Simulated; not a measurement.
# Ge2I4, PBE: a self-consistent calculation at fixed positions

Program: an electronic-structure code (development build), plane waves with its own PAW datasets. The cell is strained, with displaced atoms. It was generated, and needn't be a real material.

## Input

Lengths are in Å, energies in eV and positions fractional. Keys for the starting density, mixing and convergence are left out.

```yaml
crystal:
  lattice:
    - [6.097912, 3.592742, -0.034133]
    - [-1.988842, 3.516886, 0.04442]
    - [1.990913, 3.601168, 6.757901]
  atoms:
    - { symbol: Ge, position: [0.013957, 0.97488, 0.976564] }
    - { symbol: Ge, position: [0.508952, 0.514056, 0.015239] }
    - { symbol: I, position: [0.063891, 0.373494, 0.23357] }
    - { symbol: I, position: [0.50878, 0.795207, 0.274322] }
    - { symbol: I, position: [0.253488, 0.598814, 0.768835] }
    - { symbol: I, position: [0.811935, 0.071703, 0.760739] }
kpoints:
  mp_grid: { grid: [3, 5, 3], shift: [0.0, 0.0, 0.5] }
magnetization:
  spin_polarized: false
scf:
  occupations: { method: fermi_dirac }
  lower_state_search: "off"
hamiltonian:
  pseudopotentials: { kind: paw }
  xc: pbe
basis:
  ecutwfc: 420
```

## Result

- Free energy: -38640.4147 eV per cell, -6440.0691 eV per atom (its zero depends on the PAW datasets)
- Energy extrapolated to zero smearing: -38640.4122 eV per cell
- Valence electrons: 96
- k-points at the start of the run: 23
- Spin: not polarised

Electrons near each atom are the smooth valence density's integral over a sphere (radii in Å: Ge 1.40, I 1.40). The spheres may overlap, only waves up to 11 Å⁻¹ are summed, and the values aren't ionic charges.

| Atom | Electrons |
|---|---|
| Ge 1 | 12.83 |
| Ge 2 | 12.68 |
| I 3 | 15.16 |
| I 4 | 15.16 |
| I 5 | 15.24 |
| I 6 | 15.20 |

Long-wave Fourier components of the smooth valence density, as its integral over the cell times exp(-iG·r), in electrons:

| h k l | d, Å | Re | Im |
|---|---|---|---|
| 0 0 1 | 6.751 | 27.2 | 0.67 |
| 1 0 0 | 6.293 | 4.20 | -6.47 |
| 1 0 1 | 6.242 | 0.15 | 7.40 |
| 0 1 1 | 3.893 | -0.96 | 9.21 |
| 0 1 0 | 3.847 | -4.14 | 7.43 |
| 1 0 -1 | 3.815 | 6.17 | -9.28 |
| 1 0 2 | 3.781 | -3.39 | 4.08 |
| 2 0 1 | 3.538 | -0.18 | -41.3 |
| 1 1 1 | 3.535 | -10.7 | 32.4 |
| 1 -1 0 | 3.481 | 6.61 | 40.2 |
| 0 0 2 | 3.376 | -23.5 | 6.18 |
| 1 1 2 | 3.150 | 16.7 | 2.15 |
| 2 0 0 | 3.147 | 19.3 | -3.82 |
| 1 -1 -1 | 3.124 | 17.3 | -0.88 |

This state isn't known to be the ground state.
